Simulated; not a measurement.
# CaK2C2O6, r2SCAN: a self-consistent calculation at fixed positions

Program: an electronic-structure code (development build), plane waves with its own PAW datasets. The cell is strained, with displaced atoms. It was generated, and needn't be a real material.

## Input

Lengths are in Å, energies in eV and positions fractional. Keys for the starting density, mixing and convergence are left out.

```yaml
crystal:
  lattice:
    - [2.78841, 4.830142, -0.083794]
    - [-2.721043, 4.791248, -0.037392]
    - [-0.07455, -3.28568, 6.204511]
  atoms:
    - { symbol: Ca, position: [0.970298, 0.047483, 0.010323] }
    - { symbol: K, position: [0.225799, 0.221625, 0.643001] }
    - { symbol: K, position: [0.765248, 0.79355, 0.35716] }
    - { symbol: C, position: [0.571458, 0.570259, 0.755468] }
    - { symbol: C, position: [0.444935, 0.405558, 0.241006] }
    - { symbol: O, position: [0.714685, 0.348036, 0.754966] }
    - { symbol: O, position: [0.757727, 0.726989, 0.799608] }
    - { symbol: O, position: [0.324375, 0.743839, 0.750133] }
    - { symbol: O, position: [0.271601, 0.684609, 0.23541] }
    - { symbol: O, position: [0.675653, 0.332944, 0.238671] }
    - { symbol: O, position: [0.268916, 0.292535, 0.247005] }
kpoints:
  mp_grid: { grid: [4, 4, 3], shift: [0.5, 0.0, 0.5] }
magnetization:
  spin_polarized: false
scf:
  occupations: { method: gaussian, width: 0.0962 }
  lower_state_search: "off"
hamiltonian:
  pseudopotentials: { kind: paw }
  xc: r2scan
basis:
  ecutwfc: 500
```

## Result

- Free energy: -8824.8003 eV per cell, -802.2546 eV per atom (its zero depends on the PAW datasets)
- Energy extrapolated to zero smearing: -8824.8003 eV per cell
- Valence electrons: 72
- k-points at the start of the run: 24
- Spin: not polarised

Electrons near each atom are the smooth valence density's integral over a sphere (radii in Å: Ca 1.40, K 1.40, C 1.06, O 0.95). The spheres may overlap, only waves up to 11 Å⁻¹ are summed, and the values aren't ionic charges.

| Atom | Electrons |
|---|---|
| Ca 1 | 8.45 |
| K 2 | 7.83 |
| K 3 | 7.85 |
| C 4 | 6.72 |
| C 5 | 5.96 |
| O 6 | 6.36 |
| O 7 | 5.75 |
| O 8 | 6.08 |
| O 9 | 5.90 |
| O 10 | 6.22 |
| O 11 | 5.80 |

Long-wave Fourier components of the smooth valence density, as its integral over the cell times exp(-iG·r), in electrons:

| h k l | d, Å | Re | Im |
|---|---|---|---|
| 0 0 1 | 6.162 | 2.16 | -0.74 |
| 1 1 -1 | 4.683 | -1.48 | 0.39 |
| 1 0 0 | 4.623 | -3.42 | 1.52 |
| 0 1 0 | 4.604 | -5.20 | -0.92 |
| 1 0 -1 | 4.314 | 9.04 | 2.51 |
| 1 1 0 | 4.223 | 7.78 | -1.96 |
| 0 1 -1 | 4.223 | 7.85 | -1.51 |
| 1 1 -2 | 3.375 | -1.27 | 5.34 |
| 0 1 1 | 3.316 | -0.29 | 0.60 |
| 1 0 1 | 3.288 | 1.36 | 2.82 |
| 0 0 2 | 3.081 | -27.5 | 0.48 |
| 1 0 -2 | 2.970 | 27.8 | 2.08 |
| 0 1 -2 | 2.915 | 28.5 | -1.65 |
| 1 1 1 | 2.896 | 22.7 | -1.75 |

This state isn't known to be the ground state.
